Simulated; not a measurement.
# Nb3Hf3Ga3, a composed functional: a self-consistent calculation at fixed positions

Program: an electronic-structure code (development build), plane waves with its own PAW datasets. The cell is a known structure type with other elements put in, at an estimated volume. It was generated, and needn't be a real material.

## Input

Lengths are in Å, energies in eV and positions fractional. Keys for the starting density, mixing and convergence are left out.

```yaml
crystal:
  lattice:
    - [6.908689, 0.0, 0.0]
    - [-3.454345, 5.983104, 0.0]
    - [0.0, 0.0, 3.835696]
  atoms:
    - { symbol: Nb, position: [0.582, 0.0, 0.5] }
    - { symbol: Nb, position: [0.418, 0.418, 0.5] }
    - { symbol: Nb, position: [0.0, 0.582, 0.5] }
    - { symbol: Hf, position: [0.252, 0.0, 0.0] }
    - { symbol: Hf, position: [0.748, 0.748, 0.0] }
    - { symbol: Hf, position: [0.0, 0.252, 0.0] }
    - { symbol: Ga, position: [0.3333, 0.6667, 0.0] }
    - { symbol: Ga, position: [0.6667, 0.3333, 0.0] }
    - { symbol: Ga, position: [0.0, 0.0, 0.5] }
kpoints:
  mp_grid: { grid: [3, 3, 5], shift: [0.0, 0.0, 0.0] }
magnetization:
  spin_polarized: false
scf:
  occupations: { method: tetrahedron }
  lower_state_search: "off"
hamiltonian:
  pseudopotentials: { kind: paw }
  xc: { exchange: rpw86, correlation: none }
basis:
  ecutwfc: 420
```

## Result

- Free energy: -71943.2466 eV per cell, -7993.6941 eV per atom (its zero depends on the PAW datasets)
- Valence electrons: 156
- k-points at the start of the run: 12
- Spin: not polarised

Electrons near each atom are the smooth valence density's integral over a sphere (radii in Å: Nb 1.40, Hf 1.40, Ga 1.40). The spheres may overlap, only waves up to 11 Å⁻¹ are summed, and the values aren't ionic charges.

| Atom | Electrons |
|---|---|
| Nb 1 | 11.24 |
| Nb 2 | 11.24 |
| Nb 3 | 11.24 |
| Hf 4 | 24.30 |
| Hf 5 | 24.30 |
| Hf 6 | 24.30 |
| Ga 7 | 12.59 |
| Ga 8 | 12.59 |
| Ga 9 | 12.85 |

Long-wave Fourier components of the smooth valence density, as its integral over the cell times exp(-iG·r), in electrons:

| h k l | d, Å | Re | Im |
|---|---|---|---|
| 0 1 0 | 5.983 | 14.6 | 0.00 |
| 1 0 0 | 5.983 | 14.6 | 0.00 |
| 1 -1 0 | 5.983 | 14.6 | 0.00 |
| 0 0 1 | 3.836 | 44.5 | 0.00 |
| 1 1 0 | 3.454 | 0.43 | -24.0 |
| 2 -1 0 | 3.454 | 0.43 | 24.0 |
| 1 -2 0 | 3.454 | 0.43 | -24.0 |
| 0 1 1 | 3.229 | 4.18 | 0.00 |
| 0 1 -1 | 3.229 | 4.18 | 0.00 |
| 1 0 1 | 3.229 | 4.18 | 0.00 |
| 1 0 -1 | 3.229 | 4.18 | 0.00 |
| 1 -1 1 | 3.229 | 4.17 | 0.00 |
| 1 -1 -1 | 3.229 | 4.17 | 0.00 |
| 0 2 0 | 2.992 | -3.64 | 0.00 |

This state isn't known to be the ground state.
